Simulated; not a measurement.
# PrAu2, BLYP with spin-orbit coupling: a self-consistent calculation at fixed positions

Program: an electronic-structure code (development build), plane waves with its own PAW datasets. The cell is a known structure type with other elements put in, at an estimated volume. It was generated, and needn't be a real material.

## Input

Lengths are in Å, energies in eV and positions fractional. Keys for the starting density, mixing and convergence are left out.

```yaml
crystal:
  lattice:
    - [4.586848, 0.0, 0.0]
    - [-2.293424, 3.97233, 0.0]
    - [0.0, 0.0, 3.932811]
  atoms:
    - { symbol: Pr, position: [0.0, 0.0, 0.0], spin: 2, spin_axis: [-0.92532, 0.37644, 0.04545] }
    - { symbol: Au, position: [0.3333, 0.6667, 0.5] }
    - { symbol: Au, position: [0.6666, 0.3333, 0.5] }
kpoints:
  mp_grid: { grid: [5, 5, 5], shift: [0.0, 0.0, 0.5] }
magnetization:
  noncollinear: true
  spin_orbit: true
scf:
  occupations: { method: fermi_dirac, width: 0.0409 }
hamiltonian:
  pseudopotentials: { kind: paw_fr }
  xc: blyp
basis:
  ecutwfc: 420
```

## Result

- Free energy: -33391.1301 eV per cell, -11130.3767 eV per atom (its zero depends on the PAW datasets)
- Energy extrapolated to zero smearing: -33391.1057 eV per cell
- Valence electrons: 51
- k-points at the start of the run: 125
- Spin: spinor wavefunctions
- Total spin moment of the cell: about (-2.3, 0.8, 0.1) μB

Electrons near each atom are the smooth valence density's integral over a sphere (radii in Å: Pr 1.40, Au 1.40). The spheres may overlap, only waves up to 11 Å⁻¹ are summed, and the values aren't ionic charges. The spin moments are the program's own, under a smooth weight round each atom that overlaps its neighbours', so an atom can show some of a neighbour's spin and they needn't add up to the total.

| Atom | Electrons | Spin moment (x, y, z), μB |
|---|---|---|
| Pr 1 | 10.38 | -1.93, 0.72, 0.05 |
| Au 2 | 18.01 | -0.01, 0.00, 0.00 |
| Au 3 | 18.01 | -0.01, 0.00, 0.00 |

Long-wave Fourier components of the smooth valence density, as the integral over the cell of the density times exp(-iG·r), in electrons:

| h k l | d, Å | Re | Im |
|---|---|---|---|
| 0 1 0 | 3.972 | -6.55 | 0.00 |
| 1 0 0 | 3.972 | -6.56 | 0.00 |
| 1 -1 0 | 3.972 | -6.56 | 0.00 |
| 0 0 1 | 3.933 | -20.8 | 0.00 |
| 0 1 1 | 2.795 | 16.0 | 0.00 |
| 0 1 -1 | 2.795 | 16.0 | 0.00 |
| 1 0 1 | 2.795 | 16.0 | 0.00 |
| 1 0 -1 | 2.795 | 16.0 | 0.00 |
| 1 -1 1 | 2.795 | 16.0 | 0.00 |
| 1 -1 -1 | 2.795 | 16.0 | 0.00 |
| 1 1 0 | 2.293 | 20.9 | 0.01 |
| 1 -2 0 | 2.293 | 20.9 | 0.01 |
| 2 -1 0 | 2.293 | 20.9 | 0.01 |
| 0 2 0 | 1.986 | -4.54 | 0.00 |

A later search on this cell and these settings reached a lower state, so the state above isn't the ground state. An open f shell has many self-consistent states, and a run often ends in a higher one.
